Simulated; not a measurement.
# F2Br6, r2SCAN: a self-consistent calculation at fixed positions

Program: an electronic-structure code (development build), plane waves with its own PAW datasets. The cell is a known structure type with other elements put in, at an estimated volume, with no exact symmetry. It was generated, and needn't be a real material.

## Input

Lengths are in Å, energies in eV and positions fractional. Keys for the starting density, mixing and convergence are left out.

```yaml
crystal:
  lattice:
    - [3.73658056, 6.3717076, -0.0923276]
    - [-3.69548039, 6.34797848, -0.18423311]
    - [0.0508686, -0.08837752, 4.07975679]
  atoms:
    - { symbol: F, position: [0.320472, 0.32734, 0.219448] }
    - { symbol: F, position: [0.666778, 0.662188, 0.722511] }
    - { symbol: Br, position: [0.3661, 0.891646, 0.256316] }
    - { symbol: Br, position: [0.076708, 0.289811, 0.710293] }
    - { symbol: Br, position: [0.729943, 0.354459, 0.26376] }
    - { symbol: Br, position: [0.622331, 0.119531, 0.760323] }
    - { symbol: Br, position: [0.912643, 0.677245, 0.260186] }
    - { symbol: Br, position: [0.275791, 0.613313, 0.757124] }
kpoints:
  mp_grid: { grid: [3, 3, 5], shift: [0.5, 0.0, 0.0] }
magnetization:
  spin_polarized: false
scf:
  occupations: { method: fermi_dirac }
  lower_state_search: "off"
hamiltonian:
  pseudopotentials: { kind: paw }
  xc: r2scan
basis:
  ecutwfc: 500
```

## Result

- Free energy: -18367.0857 eV per cell, -2295.8857 eV per atom (its zero depends on the PAW datasets)
- Energy extrapolated to zero smearing: -18366.8760 eV per cell
- Valence electrons: 56
- k-points at the start of the run: 23
- Spin: not polarised

Electrons near each atom are the smooth valence density's integral over a sphere (radii in Å: F 0.96, Br 1.40). The spheres may overlap, only waves up to 11 Å⁻¹ are summed, and the values aren't ionic charges.

| Atom | Electrons |
|---|---|
| F 1 | 6.54 |
| F 2 | 6.54 |
| Br 3 | 5.69 |
| Br 4 | 5.70 |
| Br 5 | 5.70 |
| Br 6 | 5.71 |
| Br 7 | 5.68 |
| Br 8 | 5.69 |

Long-wave Fourier components of the smooth valence density, as its integral over the cell times exp(-iG·r), in electrons:

| h k l | d, Å | Re | Im |
|---|---|---|---|
| 1 0 0 | 6.435 | -5.85 | -0.20 |
| 0 1 0 | 6.394 | -9.69 | -1.67 |
| 1 1 0 | 6.355 | -7.11 | -0.92 |
| 0 0 1 | 4.076 | -1.23 | -0.09 |
| 1 -1 0 | 3.715 | 1.13 | 0.05 |
| 2 1 0 | 3.692 | 2.85 | 0.12 |
| 1 2 0 | 3.669 | 6.90 | -0.85 |
| 0 1 -1 | 3.507 | 4.54 | -0.78 |
| 1 1 -1 | 3.501 | -2.70 | 1.81 |
| 1 0 -1 | 3.444 | 4.15 | -1.05 |
| 1 0 1 | 3.443 | -6.00 | -2.45 |
| 0 1 1 | 3.371 | -3.80 | -1.45 |
| 1 1 1 | 3.365 | 3.63 | 3.81 |
| 2 0 0 | 3.217 | -9.35 | -0.09 |

This state isn't known to be the ground state.
